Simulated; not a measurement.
# Te4Au2I2, a composed functional: a self-consistent calculation at fixed positions

Program: an electronic-structure code (development build), plane waves with its own PAW datasets. The cell is strained, with displaced atoms. It was generated, and needn't be a real material.

## Input

Lengths are in Å, energies in eV and positions fractional. Keys for the starting density, mixing and convergence are left out.

```yaml
crystal:
  lattice:
    - [4.077325, 0.057239, 0.002692]
    - [0.177518, 12.770038, 0.008899]
    - [0.003147, 0.003354, 4.714489]
  atoms:
    - { symbol: Te, position: [0.490923, 0.088218, 0.212051] }
    - { symbol: Te, position: [0.500578, 0.415888, 0.192724] }
    - { symbol: Te, position: [0.491921, 0.919563, 0.804885] }
    - { symbol: Te, position: [0.5202, 0.581048, 0.808387] }
    - { symbol: Au, position: [0.991032, 0.999987, 0.493523] }
    - { symbol: Au, position: [0.996716, 0.502125, 0.501344] }
    - { symbol: I, position: [0.010525, 0.251158, 0.740407] }
    - { symbol: I, position: [0.007392, 0.753978, 0.257016] }
kpoints:
  mp_grid: { grid: [3, 1, 3], shift: [0, 0, 0] }
magnetization:
  spin_polarized: false
scf:
  occupations: { method: gaussian, width: 0.1005 }
hamiltonian:
  pseudopotentials: { kind: paw }
  xc: { preset: r2scan0, exx: 0.377 }
basis:
  ecutwfc: 500
```

## Result

The hybrid ran on the mesh above. Its free energy and density were then corrected to a 5×2×4 mesh, by adding the change that an r2SCAN run showed between the two meshes.

- Free energy: -69354.1614 eV per cell, -8669.2702 eV per atom (its zero depends on the PAW datasets)
- Valence electrons: 136
- k-points at the start of the run: 5
- Spin: not polarised

Electrons near each atom are the smooth valence density's integral over a sphere (radii in Å: Te 1.40, Au 1.40, I 1.40). The spheres may overlap, only waves up to 11 Å⁻¹ are summed, and the values aren't ionic charges.

| Atom | Electrons |
|---|---|
| Te 1 | 13.97 |
| Te 2 | 13.98 |
| Te 3 | 13.96 |
| Te 4 | 14.01 |
| Au 5 | 17.94 |
| Au 6 | 17.93 |
| I 7 | 15.09 |
| I 8 | 15.09 |

Long-wave Fourier components of the smooth valence density, as its integral over the cell times exp(-iG·r), in electrons:

| h k l | d, Å | Re | Im |
|---|---|---|---|
| 0 1 0 | 12.766 | 0.12 | -0.66 |
| 0 2 0 | 6.383 | 31.3 | 0.13 |
| 0 0 1 | 4.715 | -16.2 | -0.91 |
| 0 1 1 | 4.425 | 2.04 | -0.82 |
| 0 1 -1 | 4.421 | -4.93 | 1.73 |
| 0 3 0 | 4.255 | -1.45 | 0.63 |
| 1 0 0 | 4.076 | 8.03 | -0.04 |
| 1 1 0 | 3.915 | -0.69 | -0.93 |
| 1 -1 0 | 3.852 | 1.25 | -2.70 |
| 0 2 1 | 3.795 | -19.6 | 1.79 |
| 0 2 -1 | 3.790 | -19.2 | 0.55 |
| 1 2 0 | 3.480 | -16.2 | 3.07 |
| 1 -2 0 | 3.393 | -17.9 | 1.82 |
| 0 4 0 | 3.192 | 26.5 | -1.42 |

This state isn't known to be the ground state.
